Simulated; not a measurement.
# Sn2PrCo2, PBE: a self-consistent calculation at fixed positions

Program: an electronic-structure code (development build), plane waves with its own PAW datasets. The cell is a known structure type with other elements put in, at an estimated volume. It was generated, and needn't be a real material.

## Input

Lengths are in Å, energies in eV and positions fractional. Keys for the starting density, mixing and convergence are left out.

```yaml
crystal:
  lattice:
    - [0.0, 4.392619, 0.0]
    - [4.392619, 0.0, 0.0]
    - [2.19631, 2.19631, -5.023395]
  atoms:
    - { symbol: Sn, position: [0.375, 0.375, 0.25] }
    - { symbol: Sn, position: [0.625, 0.625, 0.75] }
    - { symbol: Pr, position: [0.0, 0.0, 0.0] }
    - { symbol: Co, position: [0.75, 0.25, 0.5] }
    - { symbol: Co, position: [0.25, 0.75, 0.5] }
kpoints:
  mp_grid: { grid: [5, 5, 4], shift: [0.0, 0.0, 0.0] }
magnetization:
  spin_polarized: false
scf:
  occupations: { method: fermi_dirac }
  lower_state_search: "off"
hamiltonian:
  pseudopotentials: { kind: paw }
  xc: pbe
basis:
  ecutwfc: 420
```

## Result

- Free energy: -29235.5542 eV per cell, -5847.1108 eV per atom (its zero depends on the PAW datasets)
- Energy extrapolated to zero smearing: -29235.2732 eV per cell
- Valence electrons: 75
- k-points at the start of the run: 33
- Spin: not polarised

Electrons near each atom are the smooth valence density's integral over a sphere (radii in Å: Sn 1.40, Pr 1.40, Co 1.39). The spheres may overlap, only waves up to 11 Å⁻¹ are summed, and the values aren't ionic charges.

| Atom | Electrons |
|---|---|
| Sn 1 | 12.67 |
| Sn 2 | 12.67 |
| Pr 3 | 10.37 |
| Co 4 | 16.75 |
| Co 5 | 16.75 |

Long-wave Fourier components of the smooth valence density, as its integral over the cell times exp(-iG·r), in electrons:

| h k l | d, Å | Re | Im |
|---|---|---|---|
| 0 0 1 | 5.023 | -21.1 | 0.00 |
| 0 1 0 | 4.025 | -6.44 | 0.00 |
| 0 1 1 | 4.025 | -6.44 | 0.00 |
| 1 0 0 | 4.025 | -6.44 | 0.00 |
| 1 0 1 | 4.025 | -6.44 | 0.00 |
| 1 1 1 | 3.106 | -3.13 | 0.00 |
| 1 -1 0 | 3.106 | -3.13 | 0.00 |
| 0 1 2 | 2.663 | 14.9 | 0.00 |
| 0 1 -1 | 2.663 | 14.9 | 0.00 |
| 1 0 2 | 2.663 | 14.9 | 0.00 |
| 1 0 -1 | 2.663 | 14.9 | 0.00 |
| 1 1 2 | 2.642 | 28.0 | 0.00 |
| 1 1 0 | 2.642 | 28.0 | 0.00 |
| 1 -1 1 | 2.642 | 28.0 | 0.00 |

This state isn't known to be the ground state.
